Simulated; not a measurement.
# K2H8Al2, a composed functional: a self-consistent calculation at fixed positions

Program: an electronic-structure code (development build), plane waves with its own PAW datasets. The cell is strained, with displaced atoms. It was generated, and needn't be a real material.

## Input

Lengths are in Å, energies in eV and positions fractional. Keys for the starting density, mixing and convergence are left out.

```yaml
crystal:
  lattice:
    - [0.051673, 5.508185, -0.026653]
    - [5.541439, 0.051673, 0.016328]
    - [2.777562, 2.810934, -6.288966]
  atoms:
    - { symbol: K, position: [0.378352, 0.119373, 0.755825] }
    - { symbol: K, position: [0.609211, 0.826918, 0.277446] }
    - { symbol: H, position: [0.925738, 0.799438, 0.896878] }
    - { symbol: H, position: [0.24972, 0.184408, 0.42626] }
    - { symbol: H, position: [0.697344, 0.30274, 0.917576] }
    - { symbol: H, position: [0.831161, 0.45021, 0.397297] }
    - { symbol: H, position: [0.105123, 0.182352, 0.079399] }
    - { symbol: H, position: [0.716309, 0.795491, 0.580891] }
    - { symbol: H, position: [0.31996, 0.714386, 0.130697] }
    - { symbol: H, position: [0.223551, 0.643328, 0.54373] }
    - { symbol: Al, position: [0.894741, 0.629777, 0.746566] }
    - { symbol: Al, position: [0.156789, 0.369142, 0.227295] }
kpoints:
  mp_grid: { grid: [4, 4, 3], shift: [0.5, 0.0, 0.0] }
magnetization:
  spin_polarized: false
scf:
  occupations: { method: fermi_dirac }
  lower_state_search: "off"
hamiltonian:
  pseudopotentials: { kind: paw }
  xc: { exchange: rpw86, correlation: pbe }
basis:
  ecutwfc: 420
```

## Result

- Free energy: -4337.9780 eV per cell, -361.4982 eV per atom (its zero depends on the PAW datasets)
- Energy extrapolated to zero smearing: -4337.9780 eV per cell
- Valence electrons: 32
- k-points at the start of the run: 24
- Spin: not polarised

Electrons near each atom are the smooth valence density's integral over a sphere (radii in Å: K 1.40, H 0.66, Al 1.40). The spheres may overlap, only waves up to 11 Å⁻¹ are summed, and the values aren't ionic charges.

| Atom | Electrons |
|---|---|
| K 1 | 7.82 |
| K 2 | 7.87 |
| H 3 | 0.66 |
| H 4 | 0.67 |
| H 5 | 0.64 |
| H 6 | 0.64 |
| H 7 | 0.63 |
| H 8 | 0.65 |
| H 9 | 0.64 |
| H 10 | 0.65 |
| Al 11 | 1.97 |
| Al 12 | 1.94 |

Long-wave Fourier components of the smooth valence density, as its integral over the cell times exp(-iG·r), in electrons:

| h k l | d, Å | Re | Im |
|---|---|---|---|
| 0 0 1 | 6.284 | -1.17 | -0.30 |
| 0 1 0 | 5.081 | 5.48 | 2.04 |
| 1 0 1 | 5.062 | 6.42 | -0.22 |
| 0 1 1 | 5.058 | 7.93 | 0.16 |
| 1 0 0 | 5.026 | -6.97 | -0.93 |
| 1 1 1 | 3.943 | -1.48 | -0.01 |
| 1 -1 0 | 3.870 | 1.16 | -0.47 |
| 0 1 -1 | 3.351 | -6.23 | -3.44 |
| 1 0 2 | 3.350 | 4.72 | -0.75 |
| 1 1 2 | 3.344 | 11.9 | -0.53 |
| 1 1 0 | 3.336 | -11.8 | -2.67 |
| 0 1 2 | 3.332 | -5.20 | -0.29 |
| 1 0 -1 | 3.318 | -3.83 | -0.86 |
| 1 -1 1 | 3.312 | 12.2 | -2.49 |

This state isn't known to be the ground state.
